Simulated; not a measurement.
# K3Au3Sb2, PBE: a self-consistent calculation at fixed positions

Program: an electronic-structure code (development build), plane waves with its own PAW datasets. The cell matches entry 1510504 of the Crystallography Open Database, at 0.988 times its volume per atom.

## Input

Lengths are in Å, energies in eV and positions fractional. Keys for the starting density, mixing and convergence are left out.

```yaml
crystal:
  lattice:
    - [3.08667619, 1.78209484, 7.14480378]
    - [-3.08667619, 1.78209484, 7.14480378]
    - [0.0, -3.56418968, 7.14480378]
  atoms:
    - { symbol: K, position: [0.5, 0.5, 0.5] }
    - { symbol: Au, position: [0.5, 0.5, 0.0] }
    - { symbol: Au, position: [0.0, 0.5, 0.5] }
    - { symbol: Au, position: [0.5, 0.0, 0.5] }
    - { symbol: Sb, position: [0.2423, 0.2423, 0.2423] }
    - { symbol: Sb, position: [0.7577, 0.7577, 0.7577] }
    - { symbol: K, position: [0.0807, 0.0807, 0.0807] }
    - { symbol: K, position: [0.9193, 0.9193, 0.9193] }
kpoints:
  mp_grid: { grid: [4, 4, 4], shift: [0.5, 0.5, 0.5] }
magnetization:
  spin_polarized: false
scf:
  occupations: { method: fermi_dirac, width: 0.0116 }
  lower_state_search: "off"
hamiltonian:
  pseudopotentials: { kind: paw }
  xc: pbe
basis:
  ecutwfc: 420
```

## Result

- Free energy: -57033.9165 eV per cell, -7129.2396 eV per atom (its zero depends on the PAW datasets)
- Energy extrapolated to zero smearing: -57033.9165 eV per cell
- Valence electrons: 114
- k-points at the start of the run: 10
- Spin: not polarised

Electrons near each atom are the smooth valence density's integral over a sphere (radii in Å: K 1.40, Au 1.40, Sb 1.40). The spheres may overlap, only waves up to 11 Å⁻¹ are summed, and the values aren't ionic charges.

| Atom | Electrons |
|---|---|
| K 1 | 7.81 |
| Au 2 | 17.88 |
| Au 3 | 17.88 |
| Au 4 | 17.88 |
| Sb 5 | 13.28 |
| Sb 6 | 13.28 |
| K 7 | 7.86 |
| K 8 | 7.86 |

Long-wave Fourier components of the smooth valence density, as its integral over the cell times exp(-iG·r), in electrons:

| h k l | d, Å | Re | Im |
|---|---|---|---|
| 1 1 1 | 7.145 | 41.2 | 0.00 |
| 0 0 1 | 5.187 | -9.52 | 0.00 |
| 0 1 0 | 5.187 | -9.52 | 0.00 |
| 1 0 0 | 5.187 | -9.52 | 0.00 |
| 0 1 1 | 4.784 | -25.3 | 0.00 |
| 1 0 1 | 4.784 | -25.3 | 0.00 |
| 1 1 0 | 4.784 | -25.3 | 0.00 |
| 1 1 2 | 3.785 | 7.44 | 0.00 |
| 1 2 1 | 3.785 | 7.44 | 0.00 |
| 2 1 1 | 3.785 | 7.44 | 0.00 |
| 2 2 2 | 3.572 | 14.9 | 0.00 |
| 2 1 2 | 3.345 | -22.5 | 0.00 |
| 1 2 2 | 3.345 | -22.5 | 0.00 |
| 2 2 1 | 3.345 | -22.5 | 0.00 |

This state isn't known to be the ground state.
